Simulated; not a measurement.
# La2NiO4, r2SCAN: a self-consistent calculation at fixed positions

Program: an electronic-structure code (development build), plane waves with its own PAW datasets. The cell matches entry 2002186 of the Crystallography Open Database, at 1.043 times its volume per atom.

## Input

Lengths are in Å, energies in eV and positions fractional. Keys for the starting density, mixing and convergence are left out.

```yaml
crystal:
  lattice:
    - [-1.96564525, 1.96564525, 6.43196045]
    - [1.96564525, -1.96564525, 6.43196045]
    - [1.96564525, 1.96564525, -6.43196045]
  atoms:
    - { symbol: La, position: [0.3625, 0.3625, 0.0] }
    - { symbol: La, position: [0.6375, 0.6375, 0.0] }
    - { symbol: Ni, position: [0.0, 0.0, 0.0] }
    - { symbol: O, position: [0.5, 0.0, 0.5] }
    - { symbol: O, position: [0.0, 0.5, 0.5] }
    - { symbol: O, position: [0.1797, 0.1797, 0.0] }
    - { symbol: O, position: [0.8203, 0.8203, 0.0] }
kpoints:
  mp_grid: { grid: [5, 5, 6], shift: [0.5, 0.5, 0.0] }
magnetization:
  spin_polarized: false
scf:
  occupations: { method: fermi_dirac }
  lower_state_search: "off"
hamiltonian:
  pseudopotentials: { kind: paw }
  xc: r2scan
basis:
  ecutwfc: 500
```

## Result

- Free energy: -20658.3077 eV per cell, -2951.1868 eV per atom (its zero depends on the PAW datasets)
- Energy extrapolated to zero smearing: -20658.2647 eV per cell
- Valence electrons: 64
- k-points at the start of the run: 48
- Spin: not polarised

Electrons near each atom are the smooth valence density's integral over a sphere (radii in Å: La 1.40, Ni 1.38, O 0.95). The spheres may overlap, only waves up to 11 Å⁻¹ are summed, and the values aren't ionic charges.

| Atom | Electrons |
|---|---|
| La 1 | 8.14 |
| La 2 | 8.14 |
| Ni 3 | 18.04 |
| O 4 | 5.73 |
| O 5 | 5.73 |
| O 6 | 5.62 |
| O 7 | 5.62 |

Long-wave Fourier components of the smooth valence density, as its integral over the cell times exp(-iG·r), in electrons:

| h k l | d, Å | Re | Im |
|---|---|---|---|
| 1 1 -1 | 6.432 | 18.3 | 0.00 |
| 0 1 0 | 3.760 | 12.0 | 0.00 |
| 0 1 -1 | 3.760 | 12.0 | 0.00 |
| 1 0 0 | 3.760 | 12.0 | 0.00 |
| 1 0 -1 | 3.760 | 12.0 | 0.00 |
| 2 2 -2 | 3.216 | 13.1 | 0.00 |
| 1 2 -1 | 2.898 | 11.1 | 0.00 |
| 1 2 -2 | 2.898 | 11.1 | 0.00 |
| 2 1 -1 | 2.898 | 11.1 | 0.00 |
| 2 1 -2 | 2.898 | 11.1 | 0.00 |
| 0 0 1 | 2.780 | 20.2 | 0.00 |
| 1 -1 0 | 2.780 | 20.2 | 0.00 |
| 1 1 0 | 2.552 | -1.65 | 0.00 |
| 0 2 -1 | 2.552 | -1.65 | 0.00 |

This state isn't known to be the ground state.
